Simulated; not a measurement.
# CdCl2, r2SCAN: a self-consistent calculation at fixed positions

Program: an electronic-structure code (development build), plane waves with its own PAW datasets. The system is an isolated atom, molecule or cluster in a periodic box.

## Input

Lengths are in Å, energies in eV and positions fractional. Keys for the starting density, mixing and convergence are left out.

```yaml
crystal:
  lattice:
    - [15.911774, 0.0, 0.0]
    - [0.0, 15.911774, 0.0]
    - [0.0, 0.0, 15.911774]
  atoms:
    - { symbol: Cd, position: [0.5, 0.5, 0.5] }
    - { symbol: Cl, position: [0.629297291, 0.5, 0.589697477] }
    - { symbol: Cl, position: [0.370702709, 0.5, 0.589697477] }
kpoints:
  mp_grid: { grid: [1, 1, 1], shift: [0.0, 0.0, 0.0] }
magnetization:
  spin_polarized: false
scf:
  occupations: { method: fermi_dirac, width: 0.0118 }
  lower_state_search: "off"
hamiltonian:
  pseudopotentials: { kind: paw }
  xc: r2scan
basis:
  ecutwfc: 500
```

## Result

- Free energy: -10436.3886 eV per cell, -3478.7962 eV per atom (its zero depends on the PAW datasets)
- Energy extrapolated to zero smearing: -10436.3886 eV per cell
- Valence electrons: 34
- k-points at the start of the run: 1
- Spin: not polarised

Electrons near each atom are the smooth valence density's integral over a sphere (radii in Å: Cd 1.40, Cl 1.28). The spheres may overlap, only waves up to 11 Å⁻¹ are summed, and the values aren't ionic charges.

| Atom | Electrons |
|---|---|
| Cd 1 | 18.46 |
| Cl 2 | 6.11 |
| Cl 3 | 6.11 |

Long-wave Fourier components of the smooth valence density, as its integral over the cell times exp(-iG·r), in electrons:

| h k l | d, Å | Re | Im |
|---|---|---|---|
| 0 0 1 | 15.912 | -31.1 | 7.68 |
| 0 1 0 | 15.912 | -33.3 | 0.00 |
| 1 0 0 | 15.912 | -28.9 | 0.00 |
| 0 1 1 | 11.251 | 30.5 | -7.47 |
| 0 1 -1 | 11.251 | 30.5 | 7.47 |
| 1 0 1 | 11.251 | 26.9 | -5.20 |
| 1 0 -1 | 11.251 | 26.9 | 5.20 |
| 1 1 0 | 11.251 | 28.3 | 0.00 |
| 1 -1 0 | 11.251 | 28.3 | 0.00 |
| 1 1 1 | 9.187 | -26.4 | 5.05 |
| 1 1 -1 | 9.187 | -26.4 | -5.05 |
| 1 -1 1 | 9.187 | -26.4 | 5.05 |
| 1 -1 -1 | 9.187 | -26.4 | -5.05 |
| 0 0 2 | 7.956 | 24.0 | -12.0 |

This state isn't known to be the ground state.
